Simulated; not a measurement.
# Sb3CuHf2, PBE: a self-consistent calculation at fixed positions

Program: an electronic-structure code (development build), plane waves with its own PAW datasets. The cell is disordered. It was generated, and needn't be a real material.

## Input

Lengths are in Å, energies in eV and positions fractional. Keys for the starting density, mixing and convergence are left out.

```yaml
crystal:
  lattice:
    - [4.84607, 0.181146, -0.430261]
    - [-0.210518, 5.841329, 0.107432]
    - [-0.352494, -0.520207, 5.122995]
  atoms:
    - { symbol: Sb, position: [0.300585, 0.866713, 0.384017] }
    - { symbol: Cu, position: [0.199841, 0.099155, 0.822319] }
    - { symbol: Hf, position: [0.97517, 0.458303, 0.145068] }
    - { symbol: Hf, position: [0.740388, 0.953094, 0.074431] }
    - { symbol: Sb, position: [0.372342, 0.573778, 0.786178] }
    - { symbol: Sb, position: [0.716945, 0.263819, 0.56774] }
kpoints:
  mp_grid: { grid: [4, 3, 4], shift: [0.5, 0.0, 0.0] }
magnetization:
  spin_polarized: false
scf:
  occupations: { method: fermi_dirac }
  lower_state_search: "off"
hamiltonian:
  pseudopotentials: { kind: paw }
  xc: pbe
basis:
  ecutwfc: 420
```

## Result

- Free energy: -57520.0003 eV per cell, -9586.6667 eV per atom (its zero depends on the PAW datasets)
- Energy extrapolated to zero smearing: -57519.9174 eV per cell
- Valence electrons: 116
- k-points at the start of the run: 24
- Spin: not polarised

Electrons near each atom are the smooth valence density's integral over a sphere (radii in Å: Sb 1.40, Cu 1.40, Hf 1.40). The spheres may overlap, only waves up to 11 Å⁻¹ are summed, and the values aren't ionic charges.

| Atom | Electrons |
|---|---|
| Sb 1 | 13.24 |
| Cu 2 | 18.50 |
| Hf 3 | 23.86 |
| Hf 4 | 23.88 |
| Sb 5 | 13.20 |
| Sb 6 | 13.22 |

Long-wave Fourier components of the smooth valence density, as its integral over the cell times exp(-iG·r), in electrons:

| h k l | d, Å | Re | Im |
|---|---|---|---|
| 0 1 0 | 5.827 | 10.1 | -7.02 |
| 0 0 1 | 5.079 | 23.5 | -3.33 |
| 1 0 0 | 4.806 | 11.1 | 0.80 |
| 0 1 -1 | 3.992 | -7.77 | -1.02 |
| 1 0 -1 | 3.808 | -5.60 | 25.5 |
| 1 -1 0 | 3.732 | -18.5 | 14.4 |
| 1 1 0 | 3.684 | -4.28 | -9.01 |
| 0 1 1 | 3.683 | 16.1 | 6.54 |
| 1 1 -1 | 3.264 | -33.7 | -11.1 |
| 1 0 1 | 3.241 | 34.8 | -6.37 |
| 1 -1 -1 | 3.117 | 5.66 | -7.57 |
| 0 2 0 | 2.913 | 29.0 | 7.32 |
| 1 -1 1 | 2.909 | 19.4 | 45.2 |
| 1 1 1 | 2.762 | -19.1 | 27.6 |

This state isn't known to be the ground state.
